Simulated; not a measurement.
# Li4Ca2, PBE: a self-consistent calculation at fixed positions

Program: an electronic-structure code (development build), plane waves with its own PAW datasets. The cell matches entry 1536964 of the Crystallography Open Database, at 0.984 times its volume per atom.

## Input

Lengths are in Å, energies in eV and positions fractional. Keys for the starting density, mixing and convergence are left out.

```yaml
crystal:
  lattice:
    - [0.0, 4.403912, 4.403912]
    - [4.403912, 0.0, 4.403912]
    - [4.403912, 4.403912, 0.0]
  atoms:
    - { symbol: Li, position: [0.625, 0.625, 0.625] }
    - { symbol: Li, position: [0.125, 0.625, 0.625] }
    - { symbol: Li, position: [0.625, 0.625, 0.125] }
    - { symbol: Li, position: [0.625, 0.125, 0.625] }
    - { symbol: Ca, position: [0.0, 0.0, 0.0] }
    - { symbol: Ca, position: [0.25, 0.25, 0.25] }
kpoints:
  mp_grid: { grid: [4, 4, 4], shift: [0.0, 0.0, 0.0] }
magnetization:
  spin_polarized: false
scf:
  occupations: { method: fermi_dirac }
  lower_state_search: "off"
hamiltonian:
  pseudopotentials: { kind: paw }
  xc: pbe
basis:
  ecutwfc: 420
```

## Result

- Free energy: -4452.5925 eV per cell, -742.0987 eV per atom (its zero depends on the PAW datasets)
- Energy extrapolated to zero smearing: -4452.5057 eV per cell
- Valence electrons: 32
- k-points at the start of the run: 8
- Spin: not polarised

Electrons near each atom are the smooth valence density's integral over a sphere (radii in Å: Li 1.40, Ca 1.40). The spheres may overlap, only waves up to 11 Å⁻¹ are summed, and the values aren't ionic charges.

| Atom | Electrons |
|---|---|
| Li 1 | 2.48 |
| Li 2 | 2.48 |
| Li 3 | 2.48 |
| Li 4 | 2.48 |
| Ca 5 | 8.31 |
| Ca 6 | 8.31 |

Long-wave Fourier components of the smooth valence density, as its integral over the cell times exp(-iG·r), in electrons:

| h k l | d, Å | Re | Im |
|---|---|---|---|
| 0 0 1 | 5.085 | 4.30 | -4.30 |
| 0 1 0 | 5.085 | 4.30 | -4.30 |
| 1 0 0 | 5.085 | 4.30 | -4.30 |
| 1 1 1 | 5.085 | 4.30 | 4.30 |
| 0 1 -1 | 3.114 | 11.4 | 0.00 |
| 1 0 -1 | 3.114 | 11.4 | 0.00 |
| 1 1 2 | 3.114 | 11.4 | 0.00 |
| 1 2 1 | 3.114 | 11.4 | 0.00 |
| 1 -1 0 | 3.114 | 11.4 | 0.00 |
| 2 1 1 | 3.114 | 11.4 | 0.00 |
| 0 1 2 | 2.656 | 7.41 | 7.41 |
| 0 2 1 | 2.656 | 7.41 | 7.41 |
| 1 0 2 | 2.656 | 7.41 | 7.41 |
| 1 1 -1 | 2.656 | 7.41 | -7.41 |

This state isn't known to be the ground state.
